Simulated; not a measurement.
# Ti2Ga2Dy2, PBE0: a self-consistent calculation at fixed positions

Program: an electronic-structure code (development build), plane waves with its own PAW datasets. The cell is a known structure type with other elements put in, at an estimated volume. It was generated, and needn't be a real material.

## Input

Lengths are in Å, energies in eV and positions fractional. Keys for the starting density, mixing and convergence are left out.

```yaml
crystal:
  lattice:
    - [4.087176, 0.0, 0.0]
    - [0.0, 4.087176, 0.0]
    - [0.0, 0.0, 7.686741]
  atoms:
    - { symbol: Ti, position: [0.75, 0.25, 0.0] }
    - { symbol: Ti, position: [0.25, 0.75, 0.0] }
    - { symbol: Ga, position: [0.25, 0.25, 0.2491] }
    - { symbol: Ga, position: [0.75, 0.75, 0.7509] }
    - { symbol: Dy, position: [0.25, 0.25, 0.6569] }
    - { symbol: Dy, position: [0.75, 0.75, 0.3431] }
kpoints:
  mp_grid: { grid: [3, 3, 1], shift: [0, 0, 0] }
magnetization:
  spin_polarized: false
scf:
  occupations: { method: gaussian, width: 0.0243 }
hamiltonian:
  pseudopotentials: { kind: paw }
  xc: pbe0
basis:
  ecutwfc: 420
```

## Result

The hybrid ran on the mesh above. Its free energy and density were then corrected to a 5×5×3 mesh, by adding the change that a PBE run showed between the two meshes.

- Free energy: -33763.6047 eV per cell, -5627.2675 eV per atom (its zero depends on the PAW datasets)
- Valence electrons: 90
- Spin: not polarised

Electrons near each atom are the smooth valence density's integral over a sphere (radii in Å: Ti 1.40, Ga 1.40, Dy 1.40). The spheres may overlap, only waves up to 11 Å⁻¹ are summed, and the values aren't ionic charges.

| Atom | Electrons |
|---|---|
| Ti 1 | 10.72 |
| Ti 2 | 10.72 |
| Ga 3 | 12.26 |
| Ga 4 | 12.26 |
| Dy 5 | 17.94 |
| Dy 6 | 17.94 |

Long-wave Fourier components of the smooth valence density, as its integral over the cell times exp(-iG·r), in electrons:

| h k l | d, Å | Re | Im |
|---|---|---|---|
| 0 0 1 | 7.687 | 1.87 | 0.00 |
| 0 0 2 | 3.843 | -15.2 | 0.00 |
| 0 1 1 | 3.609 | 3.74 | 0.00 |
| 0 1 -1 | 3.609 | -3.73 | 0.00 |
| 1 0 1 | 3.609 | 3.74 | 0.00 |
| 1 0 -1 | 3.609 | -3.74 | 0.00 |
| 1 1 0 | 2.890 | -28.9 | 0.00 |
| 1 -1 0 | 2.890 | 28.9 | 0.00 |
| 0 1 2 | 2.800 | -22.3 | 0.00 |
| 0 1 -2 | 2.800 | 22.3 | 0.00 |
| 1 0 2 | 2.800 | -22.3 | 0.00 |
| 1 0 -2 | 2.800 | 22.3 | 0.00 |
| 1 1 1 | 2.705 | 26.0 | 0.00 |
| 1 1 -1 | 2.705 | 26.0 | 0.00 |

A later search on this cell and these settings reached a lower state, so the state above isn't the ground state.
